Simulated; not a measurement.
# O2Ir2Cl6, PBE: a self-consistent calculation at fixed positions

Program: an electronic-structure code (development build), plane waves with its own PAW datasets. The cell is a known structure type with other elements put in, at an estimated volume. It was generated, and needn't be a real material.

## Input

Lengths are in Å, energies in eV and positions fractional. Keys for the starting density, mixing and convergence are left out.

```yaml
crystal:
  lattice:
    - [0.0, 3.567222, 0.0]
    - [7.791951, -1.783611, 0.0]
    - [3.453229, 0.0, -7.877892]
  atoms:
    - { symbol: O, position: [0.731, 0.462, 0.579] }
    - { symbol: O, position: [0.269, 0.538, 0.421] }
    - { symbol: Ir, position: [0.196, 0.392, 0.6849] }
    - { symbol: Ir, position: [0.804, 0.608, 0.3151] }
    - { symbol: Cl, position: [0.33, 0.66, 0.7505] }
    - { symbol: Cl, position: [0.67, 0.34, 0.2495] }
    - { symbol: Cl, position: [0.6169, 0.2338, 0.9341] }
    - { symbol: Cl, position: [0.3831, 0.7662, 0.0659] }
    - { symbol: Cl, position: [0.0479, 0.0958, 0.6497] }
    - { symbol: Cl, position: [0.9521, 0.9042, 0.3503] }
kpoints:
  mp_grid: { grid: [5, 3, 3], shift: [0.0, 0.0, 0.0] }
magnetization:
  spin_polarized: false
scf:
  occupations: { method: fermi_dirac, width: 0.0176 }
  lower_state_search: "off"
hamiltonian:
  pseudopotentials: { kind: paw }
  xc: pbe
basis:
  ecutwfc: 420
```

## Result

- Free energy: -31478.4970 eV per cell, -3147.8497 eV per atom (its zero depends on the PAW datasets)
- Energy extrapolated to zero smearing: -31478.4856 eV per cell
- Valence electrons: 88
- k-points at the start of the run: 23
- Spin: not polarised

Electrons near each atom are the smooth valence density's integral over a sphere (radii in Å: O 0.95, Ir 1.40, Cl 1.28). The spheres may overlap, only waves up to 11 Å⁻¹ are summed, and the values aren't ionic charges.

| Atom | Electrons |
|---|---|
| O 1 | 5.67 |
| O 2 | 5.67 |
| Ir 3 | 15.93 |
| Ir 4 | 15.93 |
| Cl 5 | 6.11 |
| Cl 6 | 6.11 |
| Cl 7 | 6.04 |
| Cl 8 | 6.04 |
| Cl 9 | 6.08 |
| Cl 10 | 6.08 |

Long-wave Fourier components of the smooth valence density, as its integral over the cell times exp(-iG·r), in electrons:

| h k l | d, Å | Re | Im |
|---|---|---|---|
| 0 0 1 | 7.878 | -18.2 | 0.00 |
| 0 1 0 | 7.136 | -29.6 | 0.00 |
| 0 1 1 | 6.825 | 32.5 | 0.00 |
| 0 1 -1 | 4.471 | -3.42 | 0.00 |
| 0 1 2 | 4.244 | -0.30 | 0.00 |
| 0 0 2 | 3.939 | -16.9 | 0.00 |
| 0 2 1 | 3.890 | -26.8 | 0.00 |
| 0 2 0 | 3.568 | 4.49 | 0.00 |
| 1 0 0 | 3.461 | 4.00 | 0.00 |
| 1 -1 0 | 3.461 | 4.00 | 0.00 |
| 0 2 2 | 3.413 | 11.6 | 0.00 |
| 1 0 1 | 3.289 | 9.04 | 0.00 |
| 1 -1 -1 | 3.289 | 9.04 | 0.00 |
| 1 0 -1 | 3.061 | -29.5 | 0.00 |

This state isn't known to be the ground state.
